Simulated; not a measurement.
# AgCe, r2SCAN: a self-consistent calculation at fixed positions

Program: an electronic-structure code (development build), plane waves with its own PAW datasets. The cell matches entry 1509184 of the Crystallography Open Database, at 0.989 times its volume per atom.

## Input

Lengths are in Å, energies in eV and positions fractional. Keys for the starting density, mixing and convergence are left out.

```yaml
crystal:
  lattice:
    - [3.724564, 0.0, 0.0]
    - [0.0, 3.724564, 0.0]
    - [0.0, 0.0, 3.796286]
  atoms:
    - { symbol: Ag, position: [0.0, 0.0, 0.0] }
    - { symbol: Ce, position: [0.5, 0.5, 0.5] }
kpoints:
  mp_grid: { grid: [5, 5, 5], shift: [0.5, 0.5, 0.0] }
magnetization:
  spin_polarized: false
scf:
  occupations: { method: fermi_dirac }
  lower_state_search: standard
hamiltonian:
  pseudopotentials: { kind: paw }
  xc: r2scan
basis:
  ecutwfc: 500
```

## Result

- Free energy: -14193.6887 eV per cell, -7096.8443 eV per atom (its zero depends on the PAW datasets)
- Energy extrapolated to zero smearing: -14193.5702 eV per cell
- Valence electrons: 31
- k-points at the start of the run: 18
- Spin: not polarised

Electrons near each atom are the smooth valence density's integral over a sphere (radii in Å: Ag 1.40, Ce 1.40). The spheres may overlap, only waves up to 11 Å⁻¹ are summed, and the values aren't ionic charges.

| Atom | Electrons |
|---|---|
| Ag 1 | 18.14 |
| Ce 2 | 9.26 |

Long-wave Fourier components of the smooth valence density, as its integral over the cell times exp(-iG·r), in electrons:

| h k l | d, Å | Re | Im |
|---|---|---|---|
| 0 0 1 | 3.796 | 8.34 | 0.00 |
| 0 1 0 | 3.725 | 8.36 | 0.00 |
| 1 0 0 | 3.725 | 8.36 | 0.00 |
| 0 1 1 | 2.659 | 15.0 | 0.00 |
| 0 1 -1 | 2.659 | 15.0 | 0.00 |
| 1 0 1 | 2.659 | 15.0 | 0.00 |
| 1 0 -1 | 2.659 | 15.0 | 0.00 |
| 1 1 0 | 2.634 | 14.9 | 0.00 |
| 1 -1 0 | 2.634 | 14.9 | 0.00 |
| 1 1 1 | 2.164 | 6.95 | 0.00 |
| 1 1 -1 | 2.164 | 6.95 | 0.00 |
| 1 -1 1 | 2.164 | 6.95 | 0.00 |
| 1 -1 -1 | 2.164 | 6.95 | 0.00 |
| 0 0 2 | 1.898 | 8.85 | 0.00 |

This state isn't known to be the ground state.
